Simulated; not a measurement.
# Ga2Nb, a composed functional: a self-consistent calculation at fixed positions

Program: an electronic-structure code (development build), plane waves with its own PAW datasets. The cell is a known structure type with other elements put in, at an estimated volume. It was generated, and needn't be a real material.

## Input

Lengths are in Å, energies in eV and positions fractional. Keys for the starting density, mixing and convergence are left out.

```yaml
crystal:
  lattice:
    - [0.0, 3.2961998, 0.0]
    - [3.2961998, 0.0, 0.0]
    - [1.6481004, 1.6481004, -4.06663742]
  atoms:
    - { symbol: Ga, position: [0.3333, 0.3333, 0.3334], spin: 0.0 }
    - { symbol: Ga, position: [0.6667, 0.6667, 0.6666], spin: 0.0 }
    - { symbol: Nb, position: [0.0, 0.0, 0.0], spin: 1.0 }
kpoints:
  mp_grid: { grid: [4, 4, 3], shift: [0, 0, 0] }
magnetization:
  spin_polarized: true
scf:
  occupations: { method: fermi_dirac }
hamiltonian:
  pseudopotentials: { kind: paw }
  xc:
    exchange: hjs_pbesol
    correlation: pbesol
    exx: { coeff: 0.167, omega: 0.256 }
basis:
  ecutwfc: 420
```

## Result

The hybrid ran on the mesh above. Its free energy and density were then corrected to a 6×6×5 mesh, by adding the change that a PBEsol run showed between the two meshes.

- Free energy: -12009.0064 eV per cell, -4003.0021 eV per atom (its zero depends on the PAW datasets)
- Valence electrons: 39
- k-points at the start of the run: 17
- Spin: collinear, with every site's spin moment under 0.01 μB

Electrons near each atom are the smooth valence density's integral over a sphere (radii in Å: Ga 1.40, Nb 1.40). The spheres may overlap, only waves up to 11 Å⁻¹ are summed, and the values aren't ionic charges.

| Atom | Electrons |
|---|---|
| Ga 1 | 12.49 |
| Ga 2 | 12.49 |
| Nb 3 | 11.58 |

Long-wave Fourier components of the smooth valence density, as its integral over the cell times exp(-iG·r), in electrons:

| h k l | d, Å | Re | Im |
|---|---|---|---|
| 0 0 1 | 4.067 | -1.51 | 0.00 |
| 0 1 1 | 3.055 | -2.25 | 0.00 |
| 1 0 1 | 3.055 | -2.25 | 0.00 |
| 0 1 0 | 3.055 | -2.24 | 0.00 |
| 1 0 0 | 3.055 | -2.24 | 0.00 |
| 1 -1 0 | 2.331 | 20.3 | 0.00 |
| 1 1 1 | 2.331 | 20.3 | 0.00 |
| 0 1 2 | 2.094 | 18.3 | 0.00 |
| 1 0 2 | 2.094 | 18.3 | 0.00 |
| 0 1 -1 | 2.094 | 18.3 | 0.00 |
| 1 0 -1 | 2.094 | 18.3 | 0.00 |
| 0 0 2 | 2.033 | -3.23 | 0.00 |
| 1 1 2 | 2.022 | -3.24 | 0.00 |
| 1 -1 1 | 2.022 | -3.25 | 0.00 |

This state isn't known to be the ground state.
